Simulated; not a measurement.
# CuO, r2SCAN +U: a self-consistent calculation at fixed positions

Program: an electronic-structure code (development build), plane waves with its own PAW datasets. The cell is a known structure type with other elements put in, at an estimated volume. It was generated, and needn't be a real material.

## Input

Lengths are in Å, energies in eV and positions fractional. Keys for the starting density, mixing and convergence are left out.

```yaml
crystal:
  lattice:
    - [0.0, 2.12933763, 2.12933763]
    - [2.12933763, 0.0, 2.12933763]
    - [2.12933763, 2.12933763, 0.0]
  atoms:
    - { symbol: Cu, position: [0.0, 0.0, 0.0], spin: 1.0 }
    - { symbol: O, position: [0.5, 0.5, 0.5] }
kpoints:
  mp_grid: { grid: [7, 7, 7], shift: [0.0, 0.0, 0.0] }
magnetization:
  spin_polarized: true
scf:
  occupations: { method: fermi_dirac, width: 0.0164 }
hamiltonian:
  pseudopotentials: { kind: paw }
  xc: r2scan
  hubbard:
    projectors: all-electron-ortho-atomic
    sites: [{ species: Cu, l: d, u_eff: 6.41 }]
basis:
  ecutwfc: 500
```

## Result

- Free energy: -7197.2236 eV per cell, -3598.6118 eV per atom (its zero depends on the PAW datasets)
- Energy extrapolated to zero smearing: -7197.2236 eV per cell
- Valence electrons: 25
- k-points at the start of the run: 172 (the crystal's symmetry wasn't imposed)
- Spin: collinear
- Total spin moment of the cell: about 1.0 μB

Electrons near each atom are the smooth valence density's integral over a sphere (radii in Å: Cu 1.40, O 0.95). The spheres may overlap, only waves up to 11 Å⁻¹ are summed, and the values aren't ionic charges. The spin moments are the program's own, from other spheres that don't overlap.

| Atom | Electrons | Spin moment, μB |
|---|---|---|
| Cu 1 | 18.41 | 0.83 |
| O 2 | 5.71 | 0.16 |

Eigenvalues of the Hubbard occupation matrices (spin up; spin down):

- Cu 1 3d: 0.99 0.99 1.00 1.00 1.00; 0.20 0.99 1.00 1.00 1.00

Long-wave Fourier components of the smooth valence density, as its integral over the cell times exp(-iG·r), in electrons:

| h k l | d, Å | Re | Im |
|---|---|---|---|
| 0 0 1 | 2.459 | 9.17 | 0.00 |
| 0 1 0 | 2.459 | 9.17 | 0.00 |
| 1 0 0 | 2.459 | 9.17 | 0.00 |
| 1 1 1 | 2.459 | 9.17 | 0.00 |
| 0 1 1 | 2.129 | 15.1 | 0.00 |
| 1 0 1 | 2.129 | 15.3 | 0.00 |
| 1 1 0 | 2.129 | 15.1 | 0.00 |
| 0 1 -1 | 1.506 | 10.5 | 0.00 |
| 1 0 -1 | 1.506 | 10.3 | 0.00 |
| 1 1 2 | 1.506 | 10.5 | 0.00 |
| 1 2 1 | 1.506 | 10.3 | 0.00 |
| 1 -1 0 | 1.506 | 10.5 | 0.00 |
| 2 1 1 | 1.506 | 10.5 | 0.00 |
| 1 1 -1 | 1.284 | 5.77 | 0.00 |

This state isn't known to be the ground state.
